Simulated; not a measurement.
# ReO5MgSr2, a composed functional: a self-consistent calculation at fixed positions

Program: an electronic-structure code (development build), plane waves with its own PAW datasets. The cell is a crystal's, with a point defect. It was generated, and needn't be a real material.

## Input

Lengths are in Å, energies in eV and positions fractional. Keys for the starting density, mixing and convergence are left out.

```yaml
crystal:
  lattice:
    - [0.045443, 5.705335, -0.015112]
    - [5.764966, 0.045443, 0.016975]
    - [2.893133, 2.886136, -4.004589]
  atoms:
    - { symbol: Re, position: [0.977445, 0.970172, 0.038483] }
    - { symbol: O, position: [0.250289, 0.252889, 0.007126] }
    - { symbol: O, position: [0.246447, 0.744957, 0.000461] }
    - { symbol: O, position: [0.756687, 0.761745, 0.004686] }
    - { symbol: O, position: [0.744492, 0.238588, 0.00823] }
    - { symbol: Mg, position: [0.513913, 0.509567, 0.982518] }
    - { symbol: O, position: [0.741266, 0.770522, 0.484031] }
    - { symbol: Sr, position: [0.751676, 0.249889, 0.518843] }
    - { symbol: Sr, position: [0.264845, 0.75233, 0.497103] }
kpoints:
  mp_grid: { grid: [4, 4, 5], shift: [0.0, 0.0, 0.0] }
magnetization:
  spin_polarized: false
scf:
  occupations: { method: fermi_dirac, width: 0.0225 }
  lower_state_search: "off"
hamiltonian:
  pseudopotentials: { kind: paw }
  xc: { exchange: r2scan, correlation: pbe }
total_charge: -2
basis:
  ecutwfc: 500
```

## Result

- Free energy: -22742.9910 eV per cell, -2526.9990 eV per atom (its zero depends on the PAW datasets)
- Energy extrapolated to zero smearing: -22742.9817 eV per cell
- Valence electrons: 77
- k-points at the start of the run: 42
- Spin: not polarised

Electrons near each atom are the smooth valence density's integral over a sphere (radii in Å: Re 1.40, O 0.95, Mg 1.40, Sr 1.40). The spheres may overlap, only waves up to 11 Å⁻¹ are summed, and the values aren't ionic charges.

| Atom | Electrons |
|---|---|
| Re 1 | 14.66 |
| O 2 | 5.75 |
| O 3 | 5.79 |
| O 4 | 5.83 |
| O 5 | 5.79 |
| Mg 6 | 9.82 |
| O 7 | 5.94 |
| Sr 8 | 8.10 |
| Sr 9 | 8.09 |

Long-wave Fourier components of the smooth valence density, as its integral over the cell times exp(-iG·r), in electrons:

| h k l | d, Å | Re | Im |
|---|---|---|---|
| 0 1 0 | 4.692 | 4.17 | 7.68 |
| 0 1 1 | 4.666 | 3.90 | -6.41 |
| 1 0 1 | 4.659 | 3.79 | -6.50 |
| 1 0 0 | 4.635 | 2.18 | 7.49 |
| 1 1 1 | 4.087 | 11.6 | 3.75 |
| 1 -1 0 | 4.023 | 11.4 | 1.35 |
| 0 0 1 | 4.005 | 21.4 | -2.12 |
| 0 2 1 | 2.882 | 10.3 | 0.12 |
| 1 1 0 | 2.861 | 18.3 | 2.59 |
| 1 1 2 | 2.860 | 18.8 | -1.05 |
| 2 0 1 | 2.852 | 10.0 | -0.11 |
| 1 -1 1 | 2.850 | 18.5 | -3.33 |
| 1 -1 -1 | 2.827 | 18.5 | 0.64 |
| 1 2 1 | 2.466 | -0.07 | 6.30 |

This state isn't known to be the ground state.
